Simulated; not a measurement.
# Cu2O2, PBE +U: a self-consistent calculation at fixed positions

Program: an electronic-structure code (development build), plane waves with its own PAW datasets. The cell is a known structure type with other elements put in, at an estimated volume. It was generated, and needn't be a real material.

## Input

Lengths are in Å, energies in eV and positions fractional. Keys for the starting density, mixing and convergence are left out.

```yaml
crystal:
  lattice:
    - [2.15966113, 2.15966113, 0.0]
    - [-2.15966113, 2.15966113, 0.0]
    - [0.0, 0.0, 4.31932227]
  atoms:
    - { symbol: Cu, position: [0.0, 0.0, 0.0], spin: 1.0 }
    - { symbol: Cu, position: [0.5, 0.5, 0.5], spin: 1.0 }
    - { symbol: O, position: [0.0, 0.0, 0.5] }
    - { symbol: O, position: [0.5, 0.5, 0.0] }
kpoints:
  mp_grid: { grid: [6, 6, 4], shift: [0.5, 0.5, 0.5] }
magnetization:
  spin_polarized: true
scf:
  occupations: { method: fermi_dirac, width: 0.0863 }
hamiltonian:
  pseudopotentials: { kind: paw }
  xc: pbe
  hubbard:
    projectors: all-electron-ortho-atomic
    sites: [{ species: Cu, l: d, u_eff: 6.27 }]
basis:
  ecutwfc: 420
```

## Result

- Free energy: -14379.2211 eV per cell, -3594.8053 eV per atom (its zero depends on the PAW datasets)
- Energy extrapolated to zero smearing: -14379.1935 eV per cell
- Valence electrons: 50
- k-points at the start of the run: 12
- Spin: collinear
- Total spin moment of the cell: about 0.4 μB

Electrons near each atom are the smooth valence density's integral over a sphere (radii in Å: Cu 1.40, O 0.95). The spheres may overlap, only waves up to 11 Å⁻¹ are summed, and the values aren't ionic charges. The spin moments are the program's own, from other spheres that don't overlap.

| Atom | Electrons | Spin moment, μB |
|---|---|---|
| Cu 1 | 18.59 | 0.11 |
| Cu 2 | 18.59 | 0.11 |
| O 3 | 5.59 | 0.10 |
| O 4 | 5.59 | 0.10 |

Long-wave Fourier components of the smooth valence density, as its integral over the cell times exp(-iG·r), in electrons:

| h k l | d, Å | Re | Im |
|---|---|---|---|
| 0 1 1 | 2.494 | 18.9 | 0.00 |
| 0 1 -1 | 2.494 | 18.9 | 0.00 |
| 1 0 1 | 2.494 | 18.9 | 0.00 |
| 1 0 -1 | 2.494 | 18.9 | 0.00 |
| 0 0 2 | 2.160 | 30.8 | 0.00 |
| 1 1 0 | 2.160 | 30.7 | 0.00 |
| 1 -1 0 | 2.160 | 30.7 | 0.00 |
| 1 1 2 | 1.527 | 21.4 | 0.00 |
| 1 1 -2 | 1.527 | 21.4 | 0.00 |
| 1 -1 2 | 1.527 | 21.4 | 0.00 |
| 1 -1 -2 | 1.527 | 21.4 | 0.00 |
| 0 2 0 | 1.527 | 21.4 | 0.00 |
| 2 0 0 | 1.527 | 21.4 | 0.00 |
| 0 1 3 | 1.302 | 11.9 | 0.00 |

This state isn't known to be the ground state.
